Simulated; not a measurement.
# F6CdPt, PBE: a self-consistent calculation at fixed positions

Program: an electronic-structure code (development build), plane waves with its own PAW datasets. The cell is strained, with displaced atoms. It was generated, and needn't be a real material.

## Input

Lengths are in Å, energies in eV and positions fractional. Keys for the starting density, mixing and convergence are left out.

```yaml
crystal:
  lattice:
    - [5.148388, 0.047344, -0.039588]
    - [-2.533193, 4.329563, -0.008581]
    - [-2.59823, 1.396202, 4.884763]
  atoms:
    - { symbol: F, position: [0.234302, 0.097305, 0.779503] }
    - { symbol: F, position: [0.893186, 0.395378, 0.729568] }
    - { symbol: F, position: [0.676538, 0.778984, 0.80622] }
    - { symbol: F, position: [0.760969, 0.888837, 0.224604] }
    - { symbol: F, position: [0.111472, 0.6309, 0.226086] }
    - { symbol: F, position: [0.380984, 0.245892, 0.231701] }
    - { symbol: Cd, position: [0.498343, 0.501849, 0.484605] }
    - { symbol: Pt, position: [0.976035, 0.997891, 0.960813] }
kpoints:
  mp_grid: { grid: [4, 4, 4], shift: [0.5, 0.0, 0.5] }
magnetization:
  spin_polarized: false
scf:
  occupations: { method: fermi_dirac }
  lower_state_search: "off"
hamiltonian:
  pseudopotentials: { kind: paw }
  xc: pbe
basis:
  ecutwfc: 420
```

## Result

- Free energy: -25618.5736 eV per cell, -3202.3217 eV per atom (its zero depends on the PAW datasets)
- Energy extrapolated to zero smearing: -25618.5726 eV per cell
- Valence electrons: 80
- k-points at the start of the run: 32
- Spin: not polarised

Electrons near each atom are the smooth valence density's integral over a sphere (radii in Å: F 0.96, Cd 1.40, Pt 1.40). The spheres may overlap, only waves up to 11 Å⁻¹ are summed, and the values aren't ionic charges.

| Atom | Electrons |
|---|---|
| F 1 | 6.81 |
| F 2 | 6.73 |
| F 3 | 7.35 |
| F 4 | 6.73 |
| F 5 | 6.71 |
| F 6 | 6.73 |
| Cd 7 | 18.90 |
| Pt 8 | 19.13 |

Long-wave Fourier components of the smooth valence density, as the integral over the cell of the density times exp(-iG·r), in electrons:

| h k l | d, Å | Re | Im |
|---|---|---|---|
| 0 0 1 | 4.874 | 2.50 | 1.27 |
| 1 0 0 | 4.249 | 0.60 | 2.97 |
| 1 -1 -1 | 4.217 | 0.61 | 0.09 |
| 0 1 0 | 4.186 | -0.61 | 1.34 |
| 1 0 -1 | 3.846 | 31.5 | -4.58 |
| 1 -1 0 | 3.756 | 32.3 | 0.04 |
| 0 1 1 | 3.719 | 32.6 | 7.30 |
| 1 -1 -2 | 2.820 | 19.3 | -8.30 |
| 0 1 -1 | 2.817 | 21.1 | -1.97 |
| 1 0 1 | 2.802 | 16.7 | 7.28 |
| 2 -1 -1 | 2.574 | 6.43 | 0.22 |
| 1 1 0 | 2.548 | 6.00 | 3.40 |
| 1 -2 -1 | 2.508 | 9.13 | -2.31 |
| 1 0 -2 | 2.469 | -5.65 | 1.58 |

This state isn't known to be the ground state.
